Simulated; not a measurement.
# S8Pr4Cu4, a composed functional: a self-consistent calculation at fixed positions

Program: an electronic-structure code (development build), plane waves with its own PAW datasets. The cell is a known structure type with other elements put in, then strained and with its atoms displaced. It was generated, and needn't be a real material.

## Input

Lengths are in Å, energies in eV and positions fractional. Keys for the starting density, mixing and convergence are left out.

```yaml
crystal:
  lattice:
    - [13.334941, -0.022287, 0.097131]
    - [-0.006627, 3.958702, 0.015575]
    - [0.046102, 0.02486, 6.216822]
  atoms:
    - { symbol: S, position: [0.46467, 0.245924, 0.76156] }
    - { symbol: S, position: [0.041053, 0.752807, 0.262139] }
    - { symbol: S, position: [0.960592, 0.247321, 0.742107] }
    - { symbol: S, position: [0.533073, 0.736222, 0.230093] }
    - { symbol: S, position: [0.290487, 0.253839, 0.240248] }
    - { symbol: S, position: [0.210958, 0.751784, 0.73709] }
    - { symbol: S, position: [0.794807, 0.253511, 0.260109] }
    - { symbol: S, position: [0.708079, 0.766956, 0.76403] }
    - { symbol: Pr, position: [0.134289, 0.251436, 0.488788] }
    - { symbol: Pr, position: [0.366639, 0.738866, 0.984651] }
    - { symbol: Pr, position: [0.630839, 0.246538, 0.013239] }
    - { symbol: Pr, position: [0.861464, 0.759335, 0.503697] }
    - { symbol: Cu, position: [0.44687, 0.260422, 0.389874] }
    - { symbol: Cu, position: [0.058255, 0.751419, 0.893493] }
    - { symbol: Cu, position: [0.942369, 0.227006, 0.104531] }
    - { symbol: Cu, position: [0.558816, 0.742122, 0.608553] }
kpoints:
  mp_grid: { grid: [2, 5, 3], shift: [0.0, 0.0, 0.5] }
magnetization:
  spin_polarized: false
scf:
  occupations: { method: methfessel_paxton, width: 0.0511 }
  lower_state_search: "off"
hamiltonian:
  pseudopotentials: { kind: paw }
  xc:
    exchange: { pbe: { weight: 1.0, kappa: 1.181, mu: 0.1341 } }
    correlation: { pbe: { weight: 1.0, beta: 0.0309 } }
basis:
  ecutwfc: 420
```

## Result

- Free energy: -61012.0411 eV per cell, -3813.2526 eV per atom (its zero depends on the PAW datasets)
- Energy extrapolated to zero smearing: -61012.0380 eV per cell
- Valence electrons: 176
- k-points at the start of the run: 16
- Spin: not polarised

Electrons near each atom are the smooth valence density's integral over a sphere (radii in Å: S 1.32, Pr 1.40, Cu 1.40). The spheres may overlap, only waves up to 11 Å⁻¹ are summed, and the values aren't ionic charges.

| Atom | Electrons |
|---|---|
| S 1 | 5.51 |
| S 2 | 5.49 |
| S 3 | 5.48 |
| S 4 | 5.53 |
| S 5 | 5.51 |
| S 6 | 5.52 |
| S 7 | 5.57 |
| S 8 | 5.54 |
| Pr 9 | 10.57 |
| Pr 10 | 10.56 |
| Pr 11 | 10.56 |
| Pr 12 | 10.56 |
| Cu 13 | 18.58 |
| Cu 14 | 18.59 |
| Cu 15 | 18.67 |
| Cu 16 | 18.56 |

Long-wave Fourier components of the smooth valence density, as its integral over the cell times exp(-iG·r), in electrons:

| h k l | d, Å | Re | Im |
|---|---|---|---|
| 1 0 0 | 13.334 | -0.70 | 0.43 |
| 2 0 0 | 6.667 | 49.2 | -0.90 |
| 0 0 1 | 6.216 | 0.87 | -0.29 |
| 1 0 1 | 5.666 | 23.1 | -0.67 |
| 1 0 -1 | 5.603 | 22.6 | -0.29 |
| 2 0 1 | 4.580 | 27.2 | 0.12 |
| 2 0 -1 | 4.513 | -24.7 | 1.32 |
| 3 0 0 | 4.445 | -2.55 | 0.72 |
| 0 1 0 | 3.959 | 0.80 | 0.11 |
| 1 -1 0 | 3.798 | 4.39 | 1.88 |
| 1 1 0 | 3.791 | 5.07 | 2.07 |
| 3 0 1 | 3.641 | 45.9 | 1.93 |
| 3 0 -1 | 3.591 | 46.0 | -1.70 |
| 2 -1 0 | 3.409 | -26.1 | 2.27 |

This state isn't known to be the ground state.
